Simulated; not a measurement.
# In2ZnTe4, r2SCAN: a self-consistent calculation at fixed positions

Program: an electronic-structure code (development build), plane waves with its own PAW datasets. The cell matches entry 1537378 of the Crystallography Open Database, at 0.981 times its volume per atom.

## Input

Lengths are in Å, energies in eV and positions fractional. Keys for the starting density, mixing and convergence are left out.

```yaml
crystal:
  lattice:
    - [0.0, 6.081853, 0.0]
    - [6.081853, 0.0, 0.0]
    - [3.040926, 3.040926, -6.079866]
  atoms:
    - { symbol: In, position: [0.5, 0.5, 0.0] }
    - { symbol: In, position: [0.75, 0.25, 0.5] }
    - { symbol: Zn, position: [0.0, 0.0, 0.0] }
    - { symbol: Te, position: [0.375, 0.375, 0.75] }
    - { symbol: Te, position: [0.625, 0.125, 0.25] }
    - { symbol: Te, position: [0.875, 0.875, 0.75] }
    - { symbol: Te, position: [0.125, 0.625, 0.25] }
kpoints:
  mp_grid: { grid: [4, 4, 3], shift: [0.5, 0.5, 0.5] }
magnetization:
  spin_polarized: false
scf:
  occupations: { method: gaussian, width: 0.0588 }
  lower_state_search: "off"
hamiltonian:
  pseudopotentials: { kind: paw }
  xc: r2scan
basis:
  ecutwfc: 500
```

## Result

- Free energy: -42531.0011 eV per cell, -6075.8573 eV per atom (its zero depends on the PAW datasets)
- Energy extrapolated to zero smearing: -42531.0011 eV per cell
- Valence electrons: 102
- k-points at the start of the run: 24
- Spin: not polarised

Electrons near each atom are the smooth valence density's integral over a sphere (radii in Å: In 1.40, Zn 1.40, Te 1.40). The spheres may overlap, only waves up to 11 Å⁻¹ are summed, and the values aren't ionic charges.

| Atom | Electrons |
|---|---|
| In 1 | 11.68 |
| In 2 | 11.68 |
| Zn 3 | 11.24 |
| Te 4 | 14.29 |
| Te 5 | 14.29 |
| Te 6 | 14.29 |
| Te 7 | 14.29 |

Long-wave Fourier components of the smooth valence density, as its integral over the cell times exp(-iG·r), in electrons:

| h k l | d, Å | Re | Im |
|---|---|---|---|
| 0 0 1 | 6.080 | 10.7 | 0.00 |
| 0 1 0 | 5.439 | -0.11 | -10.6 |
| 0 1 1 | 5.439 | -0.11 | 10.6 |
| 1 0 0 | 5.439 | -0.11 | 10.6 |
| 1 0 1 | 5.439 | -0.11 | -10.6 |
| 1 1 1 | 4.301 | 9.65 | 0.00 |
| 1 -1 0 | 4.301 | 9.65 | 0.00 |
| 1 1 0 | 3.511 | 26.2 | 42.7 |
| 1 1 2 | 3.511 | 26.2 | -42.7 |
| 1 -1 1 | 3.511 | 26.2 | 42.7 |
| 1 -1 -1 | 3.511 | 26.2 | -42.7 |
| 0 1 2 | 3.373 | 0.69 | -8.13 |
| 1 0 2 | 3.373 | 0.69 | 8.13 |
| 0 1 -1 | 3.373 | 0.69 | 8.13 |

This state isn't known to be the ground state.
